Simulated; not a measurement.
# CuO2, a composed functional: a self-consistent calculation at fixed positions

Program: an electronic-structure code (development build), plane waves with its own PAW datasets. The system is an isolated atom, molecule or cluster in a periodic box.

## Input

Lengths are in Å, energies in eV and positions fractional. Keys for the starting density, mixing and convergence are left out.

```yaml
crystal:
  lattice:
    - [10.780232, 0.0, 0.0]
    - [0.0, 9.268471, 0.0]
    - [0.0, 0.0, 12.156538]
  atoms:
    - { symbol: Cu, position: [0.501934977, 0.502034348, 0.495503316], spin: 1 }
    - { symbol: O, position: [0.576935634, 0.507930484, 0.375167008] }
    - { symbol: O, position: [0.423064366, 0.492069516, 0.624832992] }
kpoints:
  mp_grid: { grid: [1, 1, 1], shift: [0, 0, 0] }
magnetization:
  spin_polarized: true
scf:
  occupations: { method: gaussian, width: 0.099 }
  lower_state_search: full
hamiltonian:
  pseudopotentials: { kind: paw }
  xc: { exchange: pbesol, correlation: pbesol, exx: { coeff: 0.432 } }
basis:
  ecutwfc: 420
```

## Result

- Free energy: -7724.9602 eV per cell, -2574.9867 eV per atom (its zero depends on the PAW datasets)
- Energy extrapolated to zero smearing: -7724.9602 eV per cell
- Valence electrons: 31
- k-points at the start of the run: 1
- Spin: collinear
- Total spin moment of the cell: about 3.0 μB

Electrons near each atom are the smooth valence density's integral over a sphere (radii in Å: Cu 1.40, O 0.95). The spheres may overlap, only waves up to 11 Å⁻¹ are summed, and the values aren't ionic charges. The spin moments are the program's own, from other spheres that don't overlap.

| Atom | Electrons | Spin moment, μB |
|---|---|---|
| Cu 1 | 19.35 | 0.69 |
| O 2 | 5.45 | 0.92 |
| O 3 | 5.37 | 0.94 |

Long-wave Fourier components of the smooth valence density, as its integral over the cell times exp(-iG·r), in electrons:

| h k l | d, Å | Re | Im |
|---|---|---|---|
| 0 0 1 | 12.156 | -26.8 | -0.49 |
| 1 0 0 | 10.780 | -28.8 | 0.20 |
| 0 1 0 | 9.268 | -29.9 | 0.23 |
| 1 0 1 | 8.066 | 29.2 | 0.28 |
| 1 0 -1 | 8.066 | 21.2 | -0.69 |
| 0 1 1 | 7.371 | 26.3 | 0.26 |
| 0 1 -1 | 7.371 | 25.5 | -0.70 |
| 1 1 0 | 7.028 | 27.6 | -0.43 |
| 1 -1 0 | 7.028 | 28.2 | 0.02 |
| 1 1 1 | 6.084 | -28.3 | -0.05 |
| 1 1 -1 | 6.084 | -20.0 | 0.90 |
| 1 -1 1 | 6.084 | -28.1 | -0.49 |
| 1 -1 -1 | 6.084 | -21.1 | 0.46 |
| 0 0 2 | 6.078 | 17.2 | 0.95 |

This state isn't known to be the ground state.
